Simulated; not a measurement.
# Ir3PrB2, r2SCAN: a self-consistent calculation at fixed positions

Program: an electronic-structure code (development build), plane waves with its own PAW datasets. The cell matches entry 1510724 of the Crystallography Open Database, at 0.986 times its volume per atom.

## Input

Lengths are in Å, energies in eV and positions fractional. Keys for the starting density, mixing and convergence are left out.

```yaml
crystal:
  lattice:
    - [2.742383, 4.749944, 0.0]
    - [-2.742383, 4.749944, 0.0]
    - [0.0, 0.0, 3.088608]
  atoms:
    - { symbol: Ir, position: [0.5, 0.5, 0.5] }
    - { symbol: Ir, position: [0.5, 0.0, 0.5] }
    - { symbol: Ir, position: [0.0, 0.5, 0.5] }
    - { symbol: Pr, position: [0.0, 0.0, 0.0] }
    - { symbol: B, position: [0.3333, 0.3334, 0.0] }
    - { symbol: B, position: [0.6666, 0.6667, 0.0] }
kpoints:
  mp_grid: { grid: [4, 4, 6], shift: [0.0, 0.0, 0.0] }
magnetization:
  spin_polarized: false
scf:
  occupations: { method: fermi_dirac }
  lower_state_search: standard
hamiltonian:
  pseudopotentials: { kind: paw }
  xc: r2scan
basis:
  ecutwfc: 500
```

## Result

- Free energy: -43111.2550 eV per cell, -7185.2092 eV per atom (its zero depends on the PAW datasets)
- Energy extrapolated to zero smearing: -43111.1179 eV per cell
- Valence electrons: 70
- k-points at the start of the run: 28
- Spin: not polarised

Electrons near each atom are the smooth valence density's integral over a sphere (radii in Å: Ir 1.40, Pr 1.40, B 1.15). The spheres may overlap, only waves up to 11 Å⁻¹ are summed, and the values aren't ionic charges.

| Atom | Electrons |
|---|---|
| Ir 1 | 16.39 |
| Ir 2 | 16.39 |
| Ir 3 | 16.39 |
| Pr 4 | 10.54 |
| B 5 | 3.19 |
| B 6 | 3.19 |

Long-wave Fourier components of the smooth valence density, as the integral over the cell of the density times exp(-iG·r), in electrons:

| h k l | d, Å | Re | Im |
|---|---|---|---|
| 0 1 0 | 4.750 | -6.77 | 0.00 |
| 1 0 0 | 4.750 | -6.77 | 0.00 |
| 1 1 0 | 4.750 | -6.77 | 0.00 |
| 0 0 1 | 3.089 | -22.1 | 0.00 |
| 1 -1 0 | 2.742 | -2.13 | 0.00 |
| 1 2 0 | 2.742 | -2.13 | 0.00 |
| 2 1 0 | 2.742 | -2.13 | 0.00 |
| 0 1 1 | 2.589 | 11.7 | 0.00 |
| 0 1 -1 | 2.589 | 11.7 | 0.00 |
| 1 0 1 | 2.589 | 11.7 | 0.00 |
| 1 0 -1 | 2.589 | 11.7 | 0.00 |
| 1 1 1 | 2.589 | 11.7 | 0.00 |
| 1 1 -1 | 2.589 | 11.7 | 0.00 |
| 0 2 0 | 2.375 | 25.3 | 0.00 |

This state isn't known to be the ground state. Spin polarisation was switched off, and a magnetic state may lie much lower.
